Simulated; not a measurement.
# CoNbSn, PBE: a self-consistent calculation at fixed positions

Program: an electronic-structure code (development build), plane waves with its own PAW datasets. The cell matches entry 1524613 of the Crystallography Open Database, at 1.010 times its volume per atom.

## Input

Lengths are in Å, energies in eV and positions fractional. Keys for the starting density, mixing and convergence are left out.

```yaml
crystal:
  lattice:
    - [0.0, 2.983583, 2.983583]
    - [2.983583, 0.0, 2.983583]
    - [2.983583, 2.983583, 0.0]
  atoms:
    - { symbol: Co, position: [0.5, 0.5, 0.5] }
    - { symbol: Nb, position: [0.0, 0.0, 0.0] }
    - { symbol: Sn, position: [0.25, 0.25, 0.25] }
kpoints:
  mp_grid: { grid: [5, 5, 5], shift: [0.0, 0.0, 0.0] }
magnetization:
  spin_polarized: false
scf:
  occupations: { method: fermi_dirac }
  lower_state_search: "off"
hamiltonian:
  pseudopotentials: { kind: paw }
  xc: pbe
basis:
  ecutwfc: 420
```

## Result

- Free energy: -15700.3484 eV per cell, -5233.4495 eV per atom (its zero depends on the PAW datasets)
- Energy extrapolated to zero smearing: -15700.2881 eV per cell
- Valence electrons: 44
- k-points at the start of the run: 10
- Spin: not polarised

Electrons near each atom are the smooth valence density's integral over a sphere (radii in Å: Co 1.39, Nb 1.40, Sn 1.40). The spheres may overlap, only waves up to 11 Å⁻¹ are summed, and the values aren't ionic charges.

| Atom | Electrons |
|---|---|
| Co 1 | 16.79 |
| Nb 2 | 11.45 |
| Sn 3 | 13.00 |

Long-wave Fourier components of the smooth valence density, as its integral over the cell times exp(-iG·r), in electrons:

| h k l | d, Å | Re | Im |
|---|---|---|---|
| 0 1 0 | 3.445 | -5.71 | -9.09 |
| 1 0 0 | 3.445 | -5.71 | -9.09 |
| 1 1 1 | 3.445 | -5.71 | 9.09 |
| 0 0 1 | 3.445 | -5.71 | -9.09 |
| 0 1 1 | 2.984 | 11.1 | 0.00 |
| 1 0 1 | 2.984 | 11.1 | 0.00 |
| 1 1 0 | 2.984 | 11.1 | 0.00 |
| 1 2 1 | 2.110 | 19.7 | 0.00 |
| 2 1 1 | 2.110 | 19.7 | 0.00 |
| 0 1 -1 | 2.110 | 19.7 | 0.00 |
| 1 0 -1 | 2.110 | 19.7 | 0.00 |
| 1 1 2 | 2.110 | 19.7 | 0.00 |
| 1 -1 0 | 2.110 | 19.7 | 0.00 |
| 0 2 1 | 1.799 | -5.65 | 4.38 |

This state isn't known to be the ground state.
